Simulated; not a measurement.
# Pt6Y2, a composed functional: a self-consistent calculation at fixed positions

Program: an electronic-structure code (development build), plane waves with its own PAW datasets. The cell is a known structure type with other elements put in, at an estimated volume, with no exact symmetry. It was generated, and needn't be a real material.

## Input

Lengths are in Å, energies in eV and positions fractional. Keys for the starting density, mixing and convergence are left out.

```yaml
crystal:
  lattice:
    - [3.08771497, 4.96514816, 0.00060173]
    - [3.13499476, -4.99580299, -0.11731146]
    - [0.08014229, -0.05249911, -4.21353774]
  atoms:
    - { symbol: Pt, position: [0.831721, 0.183952, 0.772351] }
    - { symbol: Pt, position: [0.150635, 0.805176, 0.292619] }
    - { symbol: "Y", position: [0.333676, 0.610583, 0.766998] }
    - { symbol: "Y", position: [0.6258, 0.358262, 0.227412] }
    - { symbol: Pt, position: [0.295053, 0.134419, 0.769117] }
    - { symbol: Pt, position: [0.68022, 0.8753, 0.226533] }
    - { symbol: Pt, position: [0.129183, 0.313945, 0.247854] }
    - { symbol: Pt, position: [0.878472, 0.693017, 0.745069] }
kpoints:
  mp_grid: { grid: [4, 4, 4], shift: [0.5, 0.0, 0.0] }
magnetization:
  spin_polarized: false
scf:
  occupations: { method: gaussian, width: 0.0172 }
  lower_state_search: "off"
hamiltonian:
  pseudopotentials: { kind: paw }
  xc: { exchange: { rpbe: 0.84, pbe: 0.16 }, correlation: pbesol }
basis:
  ecutwfc: 420
```

## Result

- Free energy: -83027.5363 eV per cell, -10378.4420 eV per atom (its zero depends on the PAW datasets)
- Energy extrapolated to zero smearing: -83027.5358 eV per cell
- Valence electrons: 130
- k-points at the start of the run: 32
- Spin: not polarised

Electrons near each atom are the smooth valence density's integral over a sphere (radii in Å: Pt 1.40, Y 1.40). The spheres may overlap, only waves up to 11 Å⁻¹ are summed, and the values aren't ionic charges.

| Atom | Electrons |
|---|---|
| Pt 1 | 17.27 |
| Pt 2 | 17.28 |
| Y 3 | 9.37 |
| Y 4 | 9.28 |
| Pt 5 | 17.24 |
| Pt 6 | 17.19 |
| Pt 7 | 17.34 |
| Pt 8 | 17.33 |

Long-wave Fourier components of the smooth valence density, as its integral over the cell times exp(-iG·r), in electrons:

| h k l | d, Å | Re | Im |
|---|---|---|---|
| 0 1 0 | 5.296 | 9.04 | -1.16 |
| 1 0 0 | 5.254 | 16.8 | -1.74 |
| 1 -1 0 | 4.979 | 5.11 | 0.96 |
| 0 0 1 | 4.210 | 3.56 | 0.45 |
| 0 1 1 | 3.370 | 9.22 | -5.15 |
| 1 0 1 | 3.317 | -8.39 | 6.25 |
| 1 0 -1 | 3.255 | 1.98 | 1.53 |
| 1 -1 -1 | 3.254 | -10.4 | 3.27 |
| 0 1 -1 | 3.226 | -7.39 | -4.93 |
| 1 -1 1 | 3.178 | 13.8 | 5.76 |
| 1 1 0 | 3.110 | -8.77 | 4.45 |
| 1 -2 0 | 2.939 | -13.5 | 2.11 |
| 2 -1 0 | 2.918 | -13.2 | -4.66 |
| 0 2 0 | 2.648 | -28.9 | -0.28 |

This state isn't known to be the ground state.
